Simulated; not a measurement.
# Ta3F9, r2SCAN: a self-consistent calculation at fixed positions

Program: an electronic-structure code (development build), plane waves with its own PAW datasets. The cell is a slab in vacuum. It was generated, and needn't be a real material.

## Input

Lengths are in Å, energies in eV and positions fractional. Keys for the starting density, mixing and convergence are left out.

```yaml
crystal:
  lattice:
    - [3.852811, 0.0, 0.0]
    - [0.021724, -3.925166, 0.0]
    - [0.0, 0.0, 20.807548]
  atoms:
    - { symbol: Ta, position: [0.973228, 0.977371, 0.146889] }
    - { symbol: Ta, position: [0.965915, 0.969522, 0.330287] }
    - { symbol: Ta, position: [0.934613, 0.97239, 0.518968] }
    - { symbol: F, position: [0.529785, 0.994891, 0.14629] }
    - { symbol: F, position: [0.455521, 0.979527, 0.328094] }
    - { symbol: F, position: [0.426342, 0.971343, 0.522146] }
    - { symbol: F, position: [0.026599, 0.010385, 0.050933] }
    - { symbol: F, position: [0.939506, 0.990602, 0.236321] }
    - { symbol: F, position: [0.97042, 0.998613, 0.420343] }
    - { symbol: F, position: [0.969239, 0.527363, 0.144898] }
    - { symbol: F, position: [0.970345, 0.483143, 0.334708] }
    - { symbol: F, position: [0.913858, 0.469278, 0.527049] }
kpoints:
  mp_grid: { grid: [5, 5, 1], shift: [0.5, 0.5, 0.0] }
magnetization:
  spin_polarized: false
scf:
  occupations: { method: fermi_dirac }
  lower_state_search: "off"
hamiltonian:
  pseudopotentials: { kind: paw }
  xc: r2scan
basis:
  ecutwfc: 500
```

## Result

- Free energy: -37120.4825 eV per cell, -3093.3735 eV per atom (its zero depends on the PAW datasets)
- Energy extrapolated to zero smearing: -37120.3258 eV per cell
- Valence electrons: 102
- k-points at the start of the run: 13
- Spin: not polarised

Electrons near each atom are the smooth valence density's integral over a sphere (radii in Å: Ta 1.40, F 0.96). The spheres may overlap, only waves up to 11 Å⁻¹ are summed, and the values aren't ionic charges.

| Atom | Electrons |
|---|---|
| Ta 1 | 12.82 |
| Ta 2 | 12.34 |
| Ta 3 | 11.82 |
| F 4 | 6.97 |
| F 5 | 6.89 |
| F 6 | 6.87 |
| F 7 | 6.70 |
| F 8 | 6.91 |
| F 9 | 6.86 |
| F 10 | 6.91 |
| F 11 | 6.86 |
| F 12 | 6.84 |

Long-wave Fourier components of the smooth valence density, as its integral over the cell times exp(-iG·r), in electrons:

| h k l | d, Å | Re | Im |
|---|---|---|---|
| 0 0 1 | 20.808 | -22.0 | -53.2 |
| 0 0 2 | 10.404 | 7.02 | -9.37 |
| 0 0 3 | 6.936 | -18.6 | -3.95 |
| 0 0 4 | 5.202 | -5.12 | -19.1 |
| 0 0 5 | 4.162 | -22.9 | 35.9 |
| 0 1 0 | 3.925 | 43.1 | 5.48 |
| 0 1 1 | 3.857 | -2.34 | -24.9 |
| 0 1 -1 | 3.857 | -9.45 | 22.7 |
| 1 0 0 | 3.853 | 41.3 | 10.9 |
| 1 0 1 | 3.788 | 0.29 | -26.4 |
| 1 0 -1 | 3.788 | -11.3 | 18.8 |
| 0 1 2 | 3.672 | 3.95 | -3.25 |
| 0 1 -2 | 3.672 | 2.25 | 1.49 |
| 1 0 2 | 3.613 | 5.65 | -2.48 |

This state isn't known to be the ground state.
